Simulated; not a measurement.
# Au2Si2Ce, a composed functional: a self-consistent calculation at fixed positions

Program: an electronic-structure code (development build), plane waves with its own PAW datasets. The cell matches entry 1510381 of the Crystallography Open Database, at 1.045 times its volume per atom.

## Input

Lengths are in Å, energies in eV and positions fractional. Keys for the starting density, mixing and convergence are left out.

```yaml
crystal:
  lattice:
    - [0.0, 4.389948, 0.0]
    - [4.389948, 0.0, 0.0]
    - [2.194974, 2.194974, -5.195685]
  atoms:
    - { symbol: Au, position: [0.75, 0.25, 0.5] }
    - { symbol: Au, position: [0.25, 0.75, 0.5] }
    - { symbol: Si, position: [0.39, 0.39, 0.22] }
    - { symbol: Si, position: [0.61, 0.61, 0.78] }
    - { symbol: Ce, position: [0.0, 0.0, 0.0] }
kpoints:
  mp_grid: { grid: [3, 3, 2], shift: [0, 0, 0] }
magnetization:
  spin_polarized: false
scf:
  occupations: { method: fermi_dirac }
hamiltonian:
  pseudopotentials: { kind: paw }
  xc: { exchange: pbe, correlation: pbe, exx: { coeff: 0.305 } }
basis:
  ecutwfc: 420
```

## Result

The hybrid ran on the mesh above. Its free energy and density were then corrected to a 5×5×4 mesh, by adding the change that a PBE run showed between the two meshes.

- Free energy: -34152.3683 eV per cell, -6830.4737 eV per atom (its zero depends on the PAW datasets)
- Valence electrons: 58
- k-points at the start of the run: 8
- Spin: not polarised

Electrons near each atom are the smooth valence density's integral over a sphere (radii in Å: Au 1.40, Si 1.40, Ce 1.40). The spheres may overlap, only waves up to 11 Å⁻¹ are summed, and the values aren't ionic charges.

| Atom | Electrons |
|---|---|
| Au 1 | 17.96 |
| Au 2 | 17.96 |
| Si 3 | 3.46 |
| Si 4 | 3.46 |
| Ce 5 | 9.13 |

Long-wave Fourier components of the smooth valence density, as its integral over the cell times exp(-iG·r), in electrons:

| h k l | d, Å | Re | Im |
|---|---|---|---|
| 0 0 1 | 5.196 | -22.7 | 0.00 |
| 0 1 0 | 4.044 | 3.61 | 0.00 |
| 0 1 1 | 4.044 | 3.60 | 0.00 |
| 1 0 0 | 4.044 | 3.61 | 0.00 |
| 1 0 1 | 4.044 | 3.60 | 0.00 |
| 1 1 1 | 3.104 | -17.2 | 0.00 |
| 1 -1 0 | 3.104 | -17.3 | 0.00 |
| 0 1 2 | 2.719 | 4.31 | 0.00 |
| 0 1 -1 | 2.719 | 4.32 | 0.00 |
| 1 0 2 | 2.719 | 4.31 | 0.00 |
| 1 0 -1 | 2.719 | 4.32 | 0.00 |
| 1 1 0 | 2.665 | 24.7 | 0.00 |
| 1 1 2 | 2.665 | 24.7 | 0.00 |
| 1 -1 1 | 2.665 | 24.7 | 0.00 |

A later search on this cell and these settings reached a state 10 meV per atom lower, so the state above isn't the ground state.
